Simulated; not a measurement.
# Os4Si4La2, PBE: a self-consistent calculation at fixed positions

Program: an electronic-structure code (development build), plane waves with its own PAW datasets. The cell is strained, with displaced atoms. It was generated, and needn't be a real material.

## Input

Lengths are in Å, energies in eV and positions fractional. Keys for the starting density, mixing and convergence are left out.

```yaml
crystal:
  lattice:
    - [-2.066274, 2.15899, 4.931042]
    - [4.159511, -0.074964, 0.042545]
    - [1.916345, 6.520657, -5.011858]
  atoms:
    - { symbol: Os, position: [0.107219, 0.256483, 0.643628] }
    - { symbol: Os, position: [0.630963, 0.21449, 0.101733] }
    - { symbol: Os, position: [0.388547, 0.741054, 0.912273] }
    - { symbol: Os, position: [0.905232, 0.778337, 0.395779] }
    - { symbol: Si, position: [0.038424, 0.356116, 0.303528] }
    - { symbol: Si, position: [0.580457, 0.40278, 0.827924] }
    - { symbol: Si, position: [0.521194, 0.706056, 0.188818] }
    - { symbol: Si, position: [0.956272, 0.624225, 0.678832] }
    - { symbol: La, position: [0.989722, 0.009179, 0.979893] }
    - { symbol: La, position: [0.470339, 0.987014, 0.510615] }
kpoints:
  mp_grid: { grid: [4, 5, 3], shift: [0.5, 0.5, 0.0] }
magnetization:
  spin_polarized: false
scf:
  occupations: { method: fermi_dirac }
  lower_state_search: "off"
hamiltonian:
  pseudopotentials: { kind: paw }
  xc: pbe
basis:
  ecutwfc: 420
```

## Result

- Free energy: -60584.0136 eV per cell, -6058.4014 eV per atom (its zero depends on the PAW datasets)
- Energy extrapolated to zero smearing: -60583.9358 eV per cell
- Valence electrons: 102
- k-points at the start of the run: 30
- Spin: not polarised

Electrons near each atom are the smooth valence density's integral over a sphere (radii in Å: Os 1.40, Si 1.40, La 1.40). The spheres may overlap, only waves up to 11 Å⁻¹ are summed, and the values aren't ionic charges.

| Atom | Electrons |
|---|---|
| Os 1 | 15.15 |
| Os 2 | 15.53 |
| Os 3 | 15.20 |
| Os 4 | 15.22 |
| Si 5 | 3.81 |
| Si 6 | 3.99 |
| Si 7 | 4.74 |
| Si 8 | 4.41 |
| La 9 | 8.35 |
| La 10 | 8.25 |

Long-wave Fourier components of the smooth valence density, as its integral over the cell times exp(-iG·r), in electrons:

| h k l | d, Å | Re | Im |
|---|---|---|---|
| 0 0 1 | 8.005 | 3.80 | 3.04 |
| 1 0 0 | 5.220 | 2.53 | 1.16 |
| 1 0 -1 | 4.971 | -38.5 | -0.01 |
| 0 0 2 | 4.003 | 15.3 | -0.18 |
| 1 0 1 | 3.949 | -1.20 | 3.68 |
| 0 1 0 | 3.863 | 10.4 | 0.80 |
| 1 -1 -1 | 3.808 | 2.73 | 2.22 |
| 1 -1 0 | 3.715 | -2.07 | 4.57 |
| 0 1 1 | 3.643 | 3.33 | -4.90 |
| 1 0 -2 | 3.641 | -7.12 | -0.77 |
| 0 1 -1 | 3.335 | -2.70 | 1.38 |
| 1 -1 -2 | 3.216 | -7.46 | -7.86 |
| 1 -1 1 | 3.055 | -23.7 | 6.71 |
| 0 1 2 | 2.950 | -21.1 | 5.46 |

This state isn't known to be the ground state.
